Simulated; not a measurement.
# Lu2Sr2Cu2S5Se, r2SCAN: a self-consistent calculation at fixed positions

Program: an electronic-structure code (development build), plane waves with its own PAW datasets. The cell is a crystal's, with a point defect. It was generated, and needn't be a real material.

## Input

Lengths are in Å, energies in eV and positions fractional. Keys for the starting density, mixing and convergence are left out.

```yaml
crystal:
  lattice:
    - [3.94918, 0.006887, 0.004315]
    - [1.963188, -6.473499, 0.015062]
    - [-0.011056, 0.019969, -10.051906]
  atoms:
    - { symbol: Lu, position: [0.007666, 0.9923, 0.027121] }
    - { symbol: Lu, position: [0.961535, 0.030497, 0.503332] }
    - { symbol: Sr, position: [0.75181, 0.520751, 0.758726] }
    - { symbol: Sr, position: [0.135796, 0.458455, 0.290008] }
    - { symbol: Cu, position: [0.528993, 0.071747, 0.740288] }
    - { symbol: Cu, position: [0.485661, 0.972641, 0.261719] }
    - { symbol: S, position: [0.406794, 0.267381, 0.89412] }
    - { symbol: Se, position: [0.554511, 0.784461, 0.431699] }
    - { symbol: S, position: [0.58427, 0.78985, 0.053617] }
    - { symbol: S, position: [0.376158, 0.196149, 0.574837] }
    - { symbol: S, position: [0.157165, 0.822166, 0.747968] }
    - { symbol: S, position: [0.947812, 0.113365, 0.239175] }
kpoints:
  mp_grid: { grid: [5, 3, 2], shift: [0.5, 0.0, 0.5] }
magnetization:
  spin_polarized: false
scf:
  occupations: { method: gaussian, width: 0.2381 }
  lower_state_search: "off"
hamiltonian:
  pseudopotentials: { kind: paw }
  xc: r2scan
basis:
  ecutwfc: 500
```

## Result

- Free energy: -59883.0505 eV per cell, -4990.2542 eV per atom (its zero depends on the PAW datasets)
- Energy extrapolated to zero smearing: -59883.0505 eV per cell
- Valence electrons: 154
- k-points at the start of the run: 15
- Spin: not polarised

Electrons near each atom are the smooth valence density's integral over a sphere (radii in Å: Lu 1.40, Sr 1.40, Cu 1.40, S 1.32, Se 1.40). The spheres may overlap, only waves up to 11 Å⁻¹ are summed, and the values aren't ionic charges.

| Atom | Electrons |
|---|---|
| Lu 1 | 23.25 |
| Lu 2 | 23.29 |
| Sr 3 | 8.08 |
| Sr 4 | 8.02 |
| Cu 5 | 19.53 |
| Cu 6 | 19.39 |
| S 7 | 5.66 |
| Se 8 | 15.55 |
| S 9 | 5.62 |
| S 10 | 6.14 |
| S 11 | 5.47 |
| S 12 | 5.92 |

Long-wave Fourier components of the smooth valence density, as its integral over the cell times exp(-iG·r), in electrons:

| h k l | d, Å | Re | Im |
|---|---|---|---|
| 0 0 1 | 10.052 | -13.5 | -5.35 |
| 0 1 0 | 6.477 | 74.2 | 1.74 |
| 0 1 -1 | 5.454 | -16.9 | 5.66 |
| 0 1 1 | 5.435 | 8.72 | -10.3 |
| 0 0 2 | 5.026 | 1.61 | 4.35 |
| 0 1 -2 | 3.978 | 24.4 | 19.8 |
| 0 1 2 | 3.963 | 10.4 | -1.84 |
| 1 0 0 | 3.781 | -4.83 | 6.06 |
| 1 1 0 | 3.774 | -2.45 | -5.47 |
| 1 0 -1 | 3.540 | 14.5 | -0.85 |
| 1 0 1 | 3.538 | 3.72 | -9.87 |
| 1 1 -1 | 3.537 | 22.3 | 0.98 |
| 1 1 1 | 3.529 | -6.34 | 10.4 |
| 0 0 3 | 3.351 | 2.58 | -17.3 |

This state isn't known to be the ground state.
